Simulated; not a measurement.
# Cu2Yb2Ge2, a composed functional: a self-consistent calculation at fixed positions

Program: an electronic-structure code (development build), plane waves with its own PAW datasets. The cell is disordered. It was generated, and needn't be a real material.

## Input

Lengths are in Å, energies in eV and positions fractional. Keys for the starting density, mixing and convergence are left out.

```yaml
crystal:
  lattice:
    - [5.347571, -1.502271, -0.658496]
    - [-0.087358, 5.091008, -0.036093]
    - [-0.119007, 0.134855, 4.337775]
  atoms:
    - { symbol: Cu, position: [0.660106, 0.903398, 0.597282] }
    - { symbol: Cu, position: [0.908223, 0.567206, 0.460782] }
    - { symbol: Yb, position: [0.193589, 0.102843, 0.674654] }
    - { symbol: Yb, position: [0.299793, 0.625887, 0.099919] }
    - { symbol: Ge, position: [0.687662, 0.377898, 0.890898] }
    - { symbol: Ge, position: [0.874372, 0.045368, 0.120353] }
kpoints:
  mp_grid: { grid: [4, 4, 4], shift: [0.5, 0.0, 0.5] }
magnetization:
  spin_polarized: false
scf:
  occupations: { method: fermi_dirac }
  lower_state_search: "off"
hamiltonian:
  pseudopotentials: { kind: paw }
  xc: { exchange: { rpbe: 0.41, rpw86: 0.59 }, correlation: pbesol }
basis:
  ecutwfc: 420
```

## Result

- Free energy: -49651.5066 eV per cell, -8275.2511 eV per atom (its zero depends on the PAW datasets)
- Energy extrapolated to zero smearing: -49651.4027 eV per cell
- Valence electrons: 114
- k-points at the start of the run: 32
- Spin: not polarised

Electrons near each atom are the smooth valence density's integral over a sphere (radii in Å: Cu 1.40, Yb 1.40, Ge 1.40). The spheres may overlap, only waves up to 11 Å⁻¹ are summed, and the values aren't ionic charges.

| Atom | Electrons |
|---|---|
| Cu 1 | 18.65 |
| Cu 2 | 18.56 |
| Yb 3 | 22.23 |
| Yb 4 | 22.09 |
| Ge 5 | 13.10 |
| Ge 6 | 13.22 |

Long-wave Fourier components of the smooth valence density, as the integral over the cell of the density times exp(-iG·r), in electrons:

| h k l | d, Å | Re | Im |
|---|---|---|---|
| 1 0 0 | 5.301 | 10.0 | 4.74 |
| 0 1 0 | 4.881 | 3.27 | 7.26 |
| 0 0 1 | 4.290 | -5.56 | 10.8 |
| 1 -1 0 | 4.240 | 0.44 | 8.75 |
| 1 0 -1 | 3.613 | -9.43 | -5.27 |
| 0 1 -1 | 3.255 | -26.9 | -24.5 |
| 0 1 1 | 3.191 | 3.95 | 12.2 |
| 1 -1 -1 | 3.186 | -22.1 | 1.46 |
| 1 1 0 | 3.170 | -0.27 | -4.21 |
| 1 0 1 | 3.112 | -11.8 | -18.2 |
| 1 -1 1 | 2.870 | 11.8 | 27.9 |
| 1 1 -1 | 2.686 | 30.1 | 26.4 |
| 2 -1 0 | 2.668 | 6.37 | -24.1 |
| 2 0 0 | 2.651 | -30.3 | 1.71 |

This state isn't known to be the ground state.
